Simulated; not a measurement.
# Zr2Si4, r2SCAN: a self-consistent calculation at fixed positions

Program: an electronic-structure code (development build), plane waves with its own PAW datasets. The cell is a crystal's, with a point defect. It was generated, and needn't be a real material.

## Input

Lengths are in Å, energies in eV and positions fractional. Keys for the starting density, mixing and convergence are left out.

```yaml
crystal:
  lattice:
    - [3.679507, 0.007233, 0.007687]
    - [1.825374, -7.517504, 0.124583]
    - [-0.007616, 0.060177, -3.689105]
  atoms:
    - { symbol: Zr, position: [0.430637, 0.095208, 0.752464] }
    - { symbol: Si, position: [0.640167, 0.862103, 0.287008] }
    - { symbol: Zr, position: [0.095681, 0.789449, 0.814477] }
    - { symbol: Si, position: [0.905996, 0.172677, 0.260612] }
    - { symbol: Si, position: [0.799134, 0.484321, 0.783612] }
    - { symbol: Si, position: [0.379289, 0.437696, 0.186212] }
kpoints:
  mp_grid: { grid: [5, 3, 5], shift: [0.5, 0.5, 0.0] }
magnetization:
  spin_polarized: false
scf:
  occupations: { method: fermi_dirac }
  lower_state_search: "off"
hamiltonian:
  pseudopotentials: { kind: paw }
  xc: r2scan
basis:
  ecutwfc: 500
```

## Result

- Free energy: -10945.8787 eV per cell, -1824.3131 eV per atom (its zero depends on the PAW datasets)
- Energy extrapolated to zero smearing: -10945.8357 eV per cell
- Valence electrons: 40
- k-points at the start of the run: 38
- Spin: not polarised

Electrons near each atom are the smooth valence density's integral over a sphere (radii in Å: Zr 1.40, Si 1.40). The spheres may overlap, only waves up to 11 Å⁻¹ are summed, and the values aren't ionic charges.

| Atom | Electrons |
|---|---|
| Zr 1 | 10.42 |
| Si 2 | 3.88 |
| Zr 3 | 10.29 |
| Si 4 | 3.52 |
| Si 5 | 3.36 |
| Si 6 | 3.44 |

Long-wave Fourier components of the smooth valence density, as its integral over the cell times exp(-iG·r), in electrons:

| h k l | d, Å | Re | Im |
|---|---|---|---|
| 0 1 0 | 7.518 | 8.75 | 2.36 |
| 0 2 0 | 3.759 | -2.04 | -1.50 |
| 0 0 1 | 3.688 | 3.55 | 10.7 |
| 1 0 0 | 3.577 | -0.97 | -4.31 |
| 1 1 0 | 3.571 | -1.67 | 5.04 |
| 0 1 -1 | 3.354 | 2.31 | -3.26 |
| 0 1 1 | 3.269 | -2.96 | 7.28 |
| 1 -1 0 | 2.972 | -4.29 | -9.02 |
| 1 2 0 | 2.960 | -7.68 | 7.30 |
| 0 2 -1 | 2.676 | -4.30 | 2.48 |
| 0 2 1 | 2.591 | 1.46 | -0.54 |
| 1 1 -1 | 2.580 | 4.45 | 3.10 |
| 1 0 1 | 2.572 | 5.78 | -1.52 |
| 1 0 -1 | 2.563 | -2.99 | -0.98 |

This state isn't known to be the ground state.
